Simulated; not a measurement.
# TaFe, PBE: a self-consistent calculation at fixed positions

Program: an electronic-structure code (development build), plane waves with its own PAW datasets. The system is an isolated atom, molecule or cluster in a periodic box.

## Input

Lengths are in Å, energies in eV and positions fractional. Keys for the starting density, mixing and convergence are left out.

```yaml
crystal:
  lattice:
    - [12.19389, 0.0, 0.0]
    - [0.0, 7.529793, 0.0]
    - [0.0, 0.0, 8.167025]
  atoms:
    - { symbol: Ta, position: [0.303135965, 0.517111443, 0.463839461], spin: 3.0 }
    - { symbol: Fe, position: [0.696864035, 0.482888557, 0.536160539], spin: 4.0 }
kpoints:
  mp_grid: { grid: [1, 1, 1], shift: [0.0, 0.0, 0.0] }
magnetization:
  spin_polarized: true
scf:
  occupations: { method: fermi_dirac, width: 0.035 }
hamiltonian:
  pseudopotentials: { kind: paw }
  xc: pbe
basis:
  ecutwfc: 420
```

## Result

- Free energy: -14399.8916 eV per cell, -7199.9458 eV per atom (its zero depends on the PAW datasets)
- Energy extrapolated to zero smearing: -14399.8807 eV per cell
- Valence electrons: 29
- k-points at the start of the run: 1
- Spin: collinear
- Total spin moment of the cell: about 7.1 μB

Electrons near each atom are the smooth valence density's integral over a sphere (radii in Å: Ta 1.40, Fe 1.40). The spheres may overlap, only waves up to 11 Å⁻¹ are summed, and the values aren't ionic charges. The spin moments are the program's own, from other spheres that don't overlap.

| Atom | Electrons | Spin moment, μB |
|---|---|---|
| Ta 1 | 10.73 | 2.98 |
| Fe 2 | 14.72 | 3.92 |

Long-wave Fourier components of the smooth valence density, as its integral over the cell times exp(-iG·r), in electrons:

| h k l | d, Å | Re | Im |
|---|---|---|---|
| 1 0 0 | 12.194 | -9.18 | 3.11 |
| 0 0 1 | 8.167 | -25.9 | 0.78 |
| 0 1 0 | 7.530 | -26.0 | -0.38 |
| 1 0 1 | 6.786 | 2.77 | -3.66 |
| 1 0 -1 | 6.786 | 13.7 | -3.11 |
| 1 1 0 | 6.407 | 10.8 | -3.37 |
| 1 -1 0 | 6.407 | 5.72 | -3.65 |
| 2 0 0 | 6.097 | -19.7 | -2.45 |
| 0 1 1 | 5.536 | 24.1 | -0.46 |
| 0 1 -1 | 5.536 | 22.9 | 1.28 |
| 1 1 1 | 5.041 | -5.03 | 3.94 |
| 1 1 -1 | 5.041 | -14.6 | 3.17 |
| 1 -1 1 | 5.041 | -0.01 | 4.03 |
| 1 -1 -1 | 5.041 | -10.3 | 3.63 |

A later search on this cell and these settings reached a state 1.1 meV per atom lower, so the state above isn't the ground state.
